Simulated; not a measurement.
# Ga12Y2, LDA: a self-consistent calculation at fixed positions

Program: an electronic-structure code (development build), plane waves with its own PAW datasets. The cell is a slab in vacuum. It was generated, and needn't be a real material.

## Input

Lengths are in Å, energies in eV and positions fractional. Keys for the starting density, mixing and convergence are left out.

```yaml
crystal:
  lattice:
    - [5.880068, 0.0, 0.0]
    - [-0.005301, 5.845084, 0.0]
    - [0.0, 0.0, 15.045742]
  atoms:
    - { symbol: Ga, position: [0.994588, 0.994723, 0.119583] }
    - { symbol: Ga, position: [0.998768, 0.974673, 0.454461] }
    - { symbol: Ga, position: [0.47212, 0.495199, 0.452714] }
    - { symbol: Ga, position: [0.490324, 0.486163, 0.110119] }
    - { symbol: Ga, position: [0.676094, 0.17994, 0.213838] }
    - { symbol: Ga, position: [0.819968, 0.695521, 0.210568] }
    - { symbol: Ga, position: [0.293467, 0.824761, 0.212609] }
    - { symbol: Ga, position: [0.175662, 0.304317, 0.201122] }
    - { symbol: Ga, position: [0.669141, 0.814935, 0.368708] }
    - { symbol: Ga, position: [0.797846, 0.298906, 0.363152] }
    - { symbol: Ga, position: [0.320096, 0.162927, 0.356224] }
    - { symbol: Ga, position: [0.177678, 0.674455, 0.359246] }
    - { symbol: "Y", position: [0.994753, 0.498512, 0.040455] }
    - { symbol: "Y", position: [0.483293, 0.999748, 0.042966] }
kpoints:
  mp_grid: { grid: [3, 3, 1], shift: [0.5, 0.0, 0.0] }
magnetization:
  spin_polarized: false
scf:
  occupations: { method: fermi_dirac }
  lower_state_search: "off"
hamiltonian:
  pseudopotentials: { kind: paw }
  xc: lda
basis:
  ecutwfc: 420
```

## Result

- Free energy: -51972.1652 eV per cell, -3712.2975 eV per atom (its zero depends on the PAW datasets)
- Energy extrapolated to zero smearing: -51971.9845 eV per cell
- Valence electrons: 178
- k-points at the start of the run: 5
- Spin: not polarised

Electrons near each atom are the smooth valence density's integral over a sphere (radii in Å: Ga 1.40, Y 1.40). The spheres may overlap, only waves up to 11 Å⁻¹ are summed, and the values aren't ionic charges.

| Atom | Electrons |
|---|---|
| Ga 1 | 12.34 |
| Ga 2 | 11.98 |
| Ga 3 | 12.01 |
| Ga 4 | 12.15 |
| Ga 5 | 12.13 |
| Ga 6 | 12.07 |
| Ga 7 | 12.14 |
| Ga 8 | 12.18 |
| Ga 9 | 12.06 |
| Ga 10 | 12.02 |
| Ga 11 | 12.03 |
| Ga 12 | 12.11 |
| Y 13 | 8.82 |
| Y 14 | 8.83 |

Long-wave Fourier components of the smooth valence density, as its integral over the cell times exp(-iG·r), in electrons:

| h k l | d, Å | Re | Im |
|---|---|---|---|
| 0 0 1 | 15.046 | -5.09 | -118 |
| 0 0 2 | 7.523 | -10.6 | 3.69 |
| 1 0 0 | 5.880 | -0.02 | -3.24 |
| 0 1 0 | 5.845 | 4.11 | 0.62 |
| 1 0 1 | 5.477 | -0.11 | -1.34 |
| 1 0 -1 | 5.477 | 3.52 | -0.32 |
| 0 1 1 | 5.448 | -1.68 | -7.18 |
| 0 1 -1 | 5.448 | -1.01 | 1.31 |
| 0 0 3 | 5.015 | -8.16 | -38.1 |
| 1 0 2 | 4.633 | -3.45 | -3.86 |
| 1 0 -2 | 4.633 | -0.33 | 3.35 |
| 0 1 2 | 4.616 | -6.45 | 2.10 |
| 0 1 -2 | 4.616 | -1.50 | 0.98 |
| 1 -1 0 | 4.147 | 13.1 | -3.62 |

This state isn't known to be the ground state.
